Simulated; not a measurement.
# Gd2Cs2Cd2Se6, r2SCAN: a self-consistent calculation at fixed positions

Program: an electronic-structure code (development build), plane waves with its own PAW datasets. The cell is strained, with displaced atoms. It was generated, and needn't be a real material.

## Input

Lengths are in Å, energies in eV and positions fractional. Keys for the starting density, mixing and convergence are left out.

```yaml
crystal:
  lattice:
    - [4.089446, -0.03979, -0.01086]
    - [2.118345, -7.876263, 0.042391]
    - [0.028314, 0.067386, -11.260776]
  atoms:
    - { symbol: Gd, position: [0.996315, 0.993638, 0.98447] }
    - { symbol: Gd, position: [0.051823, 0.984115, 0.495472] }
    - { symbol: Cs, position: [0.704328, 0.530346, 0.759177] }
    - { symbol: Cs, position: [0.220966, 0.468776, 0.247995] }
    - { symbol: Cd, position: [0.44754, 0.087939, 0.75678] }
    - { symbol: Cd, position: [0.559101, 0.913925, 0.255493] }
    - { symbol: Se, position: [0.372274, 0.226071, 0.956609] }
    - { symbol: Se, position: [0.584625, 0.750674, 0.466592] }
    - { symbol: Se, position: [0.576581, 0.76957, 0.050449] }
    - { symbol: Se, position: [0.446273, 0.252917, 0.548537] }
    - { symbol: Se, position: [0.020131, 0.894612, 0.738284] }
    - { symbol: Se, position: [0.96708, 0.130995, 0.241347] }
kpoints:
  mp_grid: { grid: [5, 3, 2], shift: [0.5, 0.0, 0.5] }
magnetization:
  spin_polarized: false
scf:
  occupations: { method: fermi_dirac }
  lower_state_search: standard
hamiltonian:
  pseudopotentials: { kind: paw }
  xc: r2scan
total_charge: -1
basis:
  ecutwfc: 500
```

## Result

- Free energy: -79461.7341 eV per cell, -6621.8112 eV per atom (its zero depends on the PAW datasets)
- Energy extrapolated to zero smearing: -79461.5704 eV per cell
- Valence electrons: 191
- k-points at the start of the run: 15
- Spin: not polarised

Electrons near each atom are the smooth valence density's integral over a sphere (radii in Å: Gd 1.40, Cs 1.40, Cd 1.40, Se 1.40). The spheres may overlap, only waves up to 11 Å⁻¹ are summed, and the values aren't ionic charges.

| Atom | Electrons |
|---|---|
| Gd 1 | 15.96 |
| Gd 2 | 15.95 |
| Cs 3 | 6.71 |
| Cs 4 | 6.72 |
| Cd 5 | 18.96 |
| Cd 6 | 18.82 |
| Se 7 | 15.26 |
| Se 8 | 15.22 |
| Se 9 | 15.22 |
| Se 10 | 15.09 |
| Se 11 | 15.31 |
| Se 12 | 15.17 |

Long-wave Fourier components of the smooth valence density, as its integral over the cell times exp(-iG·r), in electrons:

| h k l | d, Å | Re | Im |
|---|---|---|---|
| 0 0 1 | 11.260 | 0.03 | 1.90 |
| 0 1 0 | 7.855 | 75.7 | 0.24 |
| 0 1 -1 | 6.479 | -8.97 | -5.75 |
| 0 1 1 | 6.406 | 15.7 | -0.80 |
| 0 0 2 | 5.630 | 2.54 | -0.07 |
| 0 1 -2 | 4.603 | -8.78 | 1.53 |
| 0 1 2 | 4.550 | -5.68 | 7.20 |
| 1 1 0 | 3.976 | -13.5 | -4.39 |
| 1 0 0 | 3.939 | -22.9 | -3.33 |
| 0 2 0 | 3.927 | 0.08 | 2.97 |
| 0 0 3 | 3.753 | -2.95 | 4.26 |
| 1 1 1 | 3.751 | -28.9 | 2.30 |
| 1 1 -1 | 3.746 | 15.6 | -4.06 |
| 1 0 1 | 3.727 | 15.9 | -2.43 |

This state isn't known to be the ground state.
